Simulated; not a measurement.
# CsBe, a composed functional: a self-consistent calculation at fixed positions

Program: an electronic-structure code (development build), plane waves with its own PAW datasets. The cell is a known structure type with other elements put in, at an estimated volume. It was generated, and needn't be a real material.

## Input

Lengths are in Å, energies in eV and positions fractional. Keys for the starting density, mixing and convergence are left out.

```yaml
crystal:
  lattice:
    - [3.869261, 0.0, 0.0]
    - [0.0, 3.869261, 0.0]
    - [0.0, 0.0, 3.869261]
  atoms:
    - { symbol: Cs, position: [0.0, 0.0, 0.0] }
    - { symbol: Be, position: [0.5, 0.5, 0.5] }
kpoints:
  mp_grid: { grid: [5, 5, 5], shift: [0.0, 0.0, 0.0] }
magnetization:
  spin_polarized: false
scf:
  occupations: { method: gaussian, width: 0.0294 }
  lower_state_search: "off"
hamiltonian:
  pseudopotentials: { kind: paw }
  xc: { exchange: r2scan, correlation: pbe }
basis:
  ecutwfc: 500
```

## Result

- Free energy: -5775.8601 eV per cell, -2887.9300 eV per atom (its zero depends on the PAW datasets)
- Energy extrapolated to zero smearing: -5775.8586 eV per cell
- Valence electrons: 11
- k-points at the start of the run: 10
- Spin: not polarised

Electrons near each atom are the smooth valence density's integral over a sphere (radii in Å: Cs 1.40, Be 1.31). The spheres may overlap, only waves up to 11 Å⁻¹ are summed, and the values aren't ionic charges.

| Atom | Electrons |
|---|---|
| Cs 1 | 6.74 |
| Be 2 | 1.31 |

Long-wave Fourier components of the smooth valence density, as its integral over the cell times exp(-iG·r), in electrons:

| h k l | d, Å | Re | Im |
|---|---|---|---|
| 0 0 1 | 3.869 | 3.55 | 0.00 |
| 0 1 0 | 3.869 | 3.55 | 0.00 |
| 1 0 0 | 3.869 | 3.55 | 0.00 |
| 0 1 1 | 2.736 | 2.70 | 0.00 |
| 0 1 -1 | 2.736 | 2.70 | 0.00 |
| 1 0 1 | 2.736 | 2.70 | 0.00 |
| 1 0 -1 | 2.736 | 2.70 | 0.00 |
| 1 1 0 | 2.736 | 2.70 | 0.00 |
| 1 -1 0 | 2.736 | 2.70 | 0.00 |
| 1 1 1 | 2.234 | 1.15 | 0.00 |
| 1 1 -1 | 2.234 | 1.15 | 0.00 |
| 1 -1 1 | 2.234 | 1.15 | 0.00 |
| 1 -1 -1 | 2.234 | 1.15 | 0.00 |
| 0 0 2 | 1.935 | 0.41 | 0.00 |

This state isn't known to be the ground state.
